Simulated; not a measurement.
# TeS3Cu3Cl, PBEsol: a self-consistent calculation at fixed positions

Program: an electronic-structure code (development build), plane waves with its own PAW datasets. The cell is a crystal's, with a point defect. It was generated, and needn't be a real material.

## Input

Lengths are in Å, energies in eV and positions fractional. Keys for the starting density, mixing and convergence are left out.

```yaml
crystal:
  lattice:
    - [3.751847, 2.143935, 3.472679]
    - [-3.858624, 2.245822, 3.523577]
    - [0.034848, -4.392883, 3.500044]
  atoms:
    - { symbol: Te, position: [0.201658, 0.258722, 0.266372] }
    - { symbol: S, position: [0.56499, 0.53735, 0.599715] }
    - { symbol: Cu, position: [0.734655, 0.241629, 0.732819], spin: 1, spin_axis: [0.86221, -0.28312, -0.42005] }
    - { symbol: Cu, position: [0.771128, 0.767306, 0.173072], spin: 1, spin_axis: [-0.54829, 0.52836, 0.64824] }
    - { symbol: Cu, position: [0.185339, 0.785709, 0.755663], spin: 1, spin_axis: [0.11315, -0.91218, 0.39387] }
    - { symbol: S, position: [0.937956, 0.460003, 0.997463] }
    - { symbol: S, position: [0.940211, 0.976334, 0.446728] }
    - { symbol: Cl, position: [0.466482, 0.907787, 0.940731] }
kpoints:
  mp_grid: { grid: [3, 3, 3], shift: [0.5, 0.0, 0.5] }
magnetization:
  noncollinear: true
  spin_orbit: false
scf:
  occupations: { method: cold, width: 0.1848 }
hamiltonian:
  pseudopotentials: { kind: paw }
  xc: pbesol
basis:
  ecutwfc: 420
```

## Result

- Free energy: -30382.5204 eV per cell, -3797.8150 eV per atom (its zero depends on the PAW datasets)
- Energy extrapolated to zero smearing: -30382.5217 eV per cell
- Valence electrons: 98
- k-points at the start of the run: 27
- Spin: spinor wavefunctions, with every site's spin moment under 0.01 μB

Electrons near each atom are the smooth valence density's integral over a sphere (radii in Å: Te 1.40, S 1.32, Cu 1.40, Cl 1.28). The spheres may overlap, only waves up to 11 Å⁻¹ are summed, and the values aren't ionic charges.

| Atom | Electrons |
|---|---|
| Te 1 | 14.07 |
| S 2 | 5.38 |
| Cu 3 | 18.76 |
| Cu 4 | 18.63 |
| Cu 5 | 18.48 |
| S 6 | 5.41 |
| S 7 | 5.37 |
| Cl 8 | 6.29 |

Long-wave Fourier components of the smooth valence density, as its integral over the cell times exp(-iG·r), in electrons:

| h k l | d, Å | Re | Im |
|---|---|---|---|
| 0 1 0 | 5.656 | 6.06 | 7.38 |
| 0 0 1 | 5.581 | 7.10 | 9.47 |
| 1 0 0 | 5.504 | 10.2 | 10.1 |
| 0 1 1 | 4.111 | 2.34 | 12.7 |
| 1 1 0 | 4.103 | 5.05 | 0.29 |
| 1 0 1 | 4.101 | 1.83 | -1.15 |
| 0 1 -1 | 3.848 | -1.54 | 9.52 |
| 1 -1 0 | 3.804 | -3.22 | -5.36 |
| 1 0 -1 | 3.760 | -2.54 | 9.17 |
| 1 1 1 | 3.498 | -18.8 | 50.4 |
| 1 -1 1 | 3.166 | 8.78 | -49.7 |
| 1 1 -1 | 3.141 | -13.9 | -53.1 |
| 1 -1 -1 | 3.121 | -15.8 | 49.0 |
| 0 2 0 | 2.828 | -41.9 | 12.4 |

This state isn't known to be the ground state.
